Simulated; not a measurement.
# Zr2Al4C5, r2SCAN: a self-consistent calculation at fixed positions

Program: an electronic-structure code (development build), plane waves with its own PAW datasets. The cell is strained, with displaced atoms. It was generated, and needn't be a real material.

## Input

Lengths are in Å, energies in eV and positions fractional. Keys for the starting density, mixing and convergence are left out.

```yaml
crystal:
  lattice:
    - [3.199697, 0.063097, 0.005017]
    - [-1.545205, 2.845724, -0.039788]
    - [-1.56102, 0.750657, 14.002305]
  atoms:
    - { symbol: Zr, position: [0.62724, 0.355041, 0.891831] }
    - { symbol: Al, position: [0.192579, 0.837068, 0.527911] }
    - { symbol: Al, position: [0.366439, 0.609915, 0.055815] }
    - { symbol: C, position: [0.995681, 0.983748, 0.995332] }
    - { symbol: C, position: [0.271783, 0.725265, 0.797296] }
    - { symbol: Al, position: [0.055267, 0.940769, 0.210056] }
    - { symbol: Zr, position: [0.904465, 0.088849, 0.693152] }
    - { symbol: C, position: [0.524975, 0.452496, 0.596084] }
    - { symbol: C, position: [0.40417, 0.618429, 0.195818] }
    - { symbol: Al, position: [0.408163, 0.511689, 0.349177] }
    - { symbol: C, position: [0.105337, 0.852329, 0.385932] }
kpoints:
  mp_grid: { grid: [6, 6, 2], shift: [0.5, 0.0, 0.5] }
magnetization:
  spin_polarized: false
scf:
  occupations: { method: fermi_dirac }
  lower_state_search: "off"
hamiltonian:
  pseudopotentials: { kind: paw }
  xc: r2scan
basis:
  ecutwfc: 500
```

## Result

- Free energy: -11814.7079 eV per cell, -1074.0644 eV per atom (its zero depends on the PAW datasets)
- Energy extrapolated to zero smearing: -11814.6822 eV per cell
- Valence electrons: 56
- k-points at the start of the run: 36
- Spin: not polarised

Electrons near each atom are the smooth valence density's integral over a sphere (radii in Å: Zr 1.40, Al 1.40, C 1.06). The spheres may overlap, only waves up to 11 Å⁻¹ are summed, and the values aren't ionic charges.

| Atom | Electrons |
|---|---|
| Zr 1 | 10.30 |
| Al 2 | 2.68 |
| Al 3 | 2.90 |
| C 4 | 3.98 |
| C 5 | 3.90 |
| Al 6 | 3.24 |
| Zr 7 | 10.27 |
| C 8 | 3.97 |
| C 9 | 4.26 |
| Al 10 | 3.08 |
| C 11 | 4.06 |

Long-wave Fourier components of the smooth valence density, as the integral over the cell of the density times exp(-iG·r), in electrons:

| h k l | d, Å | Re | Im |
|---|---|---|---|
| 0 0 1 | 14.014 | 4.06 | 12.4 |
| 0 0 2 | 7.007 | -4.97 | 2.39 |
| 0 0 3 | 4.671 | 4.05 | 4.02 |
| 0 0 4 | 3.503 | -5.33 | 8.16 |
| 0 1 0 | 2.873 | 0.55 | -1.07 |
| 0 1 1 | 2.839 | 4.71 | -0.27 |
| 1 0 0 | 2.834 | 0.19 | 1.31 |
| 1 0 -1 | 2.820 | 3.43 | 0.92 |
| 0 0 5 | 2.803 | 1.12 | -0.19 |
| 0 1 -1 | 2.791 | -8.52 | -3.31 |
| 1 -1 -1 | 2.741 | -0.48 | -1.81 |
| 1 0 1 | 2.737 | -8.19 | 2.73 |
| 1 -1 0 | 2.732 | 4.30 | -0.86 |
| 1 0 -2 | 2.700 | -1.01 | 2.72 |

This state isn't known to be the ground state.
